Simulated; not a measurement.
# Sr2Cu2O4, PBE: a self-consistent calculation at fixed positions

Program: an electronic-structure code (development build), plane waves with its own PAW datasets. The cell is a known structure type with other elements put in, at an estimated volume. It was generated, and needn't be a real material.

## Input

Lengths are in Å, energies in eV and positions fractional. Keys for the starting density, mixing and convergence are left out.

```yaml
crystal:
  lattice:
    - [6.06974062, 0.0, 0.0]
    - [0.0, 1.70212255, -2.80121311]
    - [-4.29963465, -6.31211876, 0.0]
  atoms:
    - { symbol: Sr, position: [0.0, 0.0, 0.0] }
    - { symbol: Sr, position: [0.5, 0.0, 0.5] }
    - { symbol: Cu, position: [0.0, 0.5, 0.5], spin: 1, spin_axis: [1.0, 0.0, 0.0] }
    - { symbol: Cu, position: [0.5, 0.5, 0.0], spin: 1, spin_axis: [1.0, 0.0, 0.0] }
    - { symbol: O, position: [0.444, 0.778, 0.778] }
    - { symbol: O, position: [0.944, 0.778, 0.278] }
    - { symbol: O, position: [0.056, 0.222, 0.722] }
    - { symbol: O, position: [0.556, 0.222, 0.222] }
kpoints:
  mp_grid: { grid: [4, 6, 4], shift: [0.5, 0.5, 0.5] }
magnetization:
  noncollinear: true
  spin_orbit: false
scf:
  occupations: { method: cold, width: 0.0453 }
hamiltonian:
  pseudopotentials: { kind: paw }
  xc: pbe
basis:
  ecutwfc: 420
```

## Result

- Free energy: -22607.4407 eV per cell, -2825.9301 eV per atom (its zero depends on the PAW datasets)
- Energy extrapolated to zero smearing: -22607.4410 eV per cell
- Valence electrons: 82
- k-points at the start of the run: 48
- Spin: spinor wavefunctions
- Total spin moment of the cell: about (2.0, 0.0, 0.0) μB

Electrons near each atom are the smooth valence density's integral over a sphere (radii in Å: Sr 1.40, Cu 1.40, O 0.95). The spheres may overlap, only waves up to 11 Å⁻¹ are summed, and the values aren't ionic charges. The spin moments are the program's own, under a smooth weight round each atom that overlaps its neighbours', so an atom can show some of a neighbour's spin and they needn't add up to the total.

| Atom | Electrons | Spin moment (x, y, z), μB |
|---|---|---|
| Sr 1 | 8.08 | -0.01, 0.00, 0.00 |
| Sr 2 | 8.08 | -0.01, 0.00, 0.00 |
| Cu 3 | 18.63 | 0.60, 0.00, 0.00 |
| Cu 4 | 18.63 | 0.60, 0.00, 0.00 |
| O 5 | 5.58 | 0.24, 0.00, 0.00 |
| O 6 | 5.58 | 0.24, 0.00, 0.00 |
| O 7 | 5.58 | 0.24, 0.00, 0.00 |
| O 8 | 5.58 | 0.24, 0.00, 0.00 |

Long-wave Fourier components of the smooth valence density, as the integral over the cell of the density times exp(-iG·r), in electrons:

| h k l | d, Å | Re | Im |
|---|---|---|---|
| 1 0 -1 | 5.767 | -30.9 | 0.00 |
| 2 0 -2 | 2.884 | 28.2 | 0.00 |
| 1 0 1 | 2.801 | -16.5 | 0.00 |
| 0 1 0 | 2.801 | -16.5 | 0.00 |
| 0 1 -2 | 2.801 | -16.5 | 0.00 |
| 0 0 2 | 2.697 | 20.0 | 0.00 |
| 1 1 -1 | 2.697 | 20.0 | 0.00 |
| 1 -1 1 | 2.697 | 20.0 | 0.00 |
| 2 0 0 | 2.373 | 43.7 | 0.00 |
| 1 1 -3 | 2.373 | 43.7 | 0.00 |
| 1 -1 -1 | 2.373 | 43.7 | 0.00 |
| 2 1 -2 | 2.195 | -8.41 | 0.00 |
| 2 -1 0 | 2.195 | -8.41 | 0.00 |
| 1 0 -3 | 2.195 | -8.41 | 0.00 |

This state isn't known to be the ground state.
